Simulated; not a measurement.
# ThSb, PBEsol: a self-consistent calculation at fixed positions

Program: an electronic-structure code (development build), plane waves with its own PAW datasets. The cell is a known structure type with other elements put in, at an estimated volume. It was generated, and needn't be a real material.

## Input

Lengths are in Å, energies in eV and positions fractional. Keys for the starting density, mixing and convergence are left out.

```yaml
crystal:
  lattice:
    - [0.0, 3.172566, 3.172566]
    - [3.172566, 0.0, 3.172566]
    - [3.172566, 3.172566, 0.0]
  atoms:
    - { symbol: Th, position: [0.0, 0.0, 0.0] }
    - { symbol: Sb, position: [0.5, 0.5, 0.5] }
kpoints:
  mp_grid: { grid: [5, 5, 5], shift: [0.0, 0.0, 0.0] }
magnetization:
  spin_polarized: false
scf:
  occupations: { method: fermi_dirac, width: 0.0163 }
  lower_state_search: "off"
hamiltonian:
  pseudopotentials: { kind: paw }
  xc: pbesol
basis:
  ecutwfc: 420
```

## Result

- Free energy: -19466.0276 eV per cell, -9733.0138 eV per atom (its zero depends on the PAW datasets)
- Energy extrapolated to zero smearing: -19466.0263 eV per cell
- Valence electrons: 27
- k-points at the start of the run: 10
- Spin: not polarised

Electrons near each atom are the smooth valence density's integral over a sphere (radii in Å: Th 1.40, Sb 1.40). The spheres may overlap, only waves up to 11 Å⁻¹ are summed, and the values aren't ionic charges.

| Atom | Electrons |
|---|---|
| Th 1 | 8.50 |
| Sb 2 | 13.35 |

Long-wave Fourier components of the smooth valence density, as its integral over the cell times exp(-iG·r), in electrons:

| h k l | d, Å | Re | Im |
|---|---|---|---|
| 0 1 0 | 3.663 | -5.03 | 0.00 |
| 1 0 0 | 3.663 | -5.03 | 0.00 |
| 1 1 1 | 3.663 | -5.03 | 0.00 |
| 0 0 1 | 3.663 | -5.03 | 0.00 |
| 0 1 1 | 3.173 | 13.5 | 0.00 |
| 1 0 1 | 3.173 | 13.5 | 0.00 |
| 1 1 0 | 3.173 | 13.5 | 0.00 |
| 1 1 2 | 2.243 | 8.40 | 0.00 |
| 1 2 1 | 2.243 | 8.40 | 0.00 |
| 1 -1 0 | 2.243 | 8.40 | 0.00 |
| 2 1 1 | 2.243 | 8.40 | 0.00 |
| 0 1 -1 | 2.243 | 8.40 | 0.00 |
| 1 0 -1 | 2.243 | 8.40 | 0.00 |
| 0 2 1 | 1.913 | -4.62 | 0.00 |

This state isn't known to be the ground state.
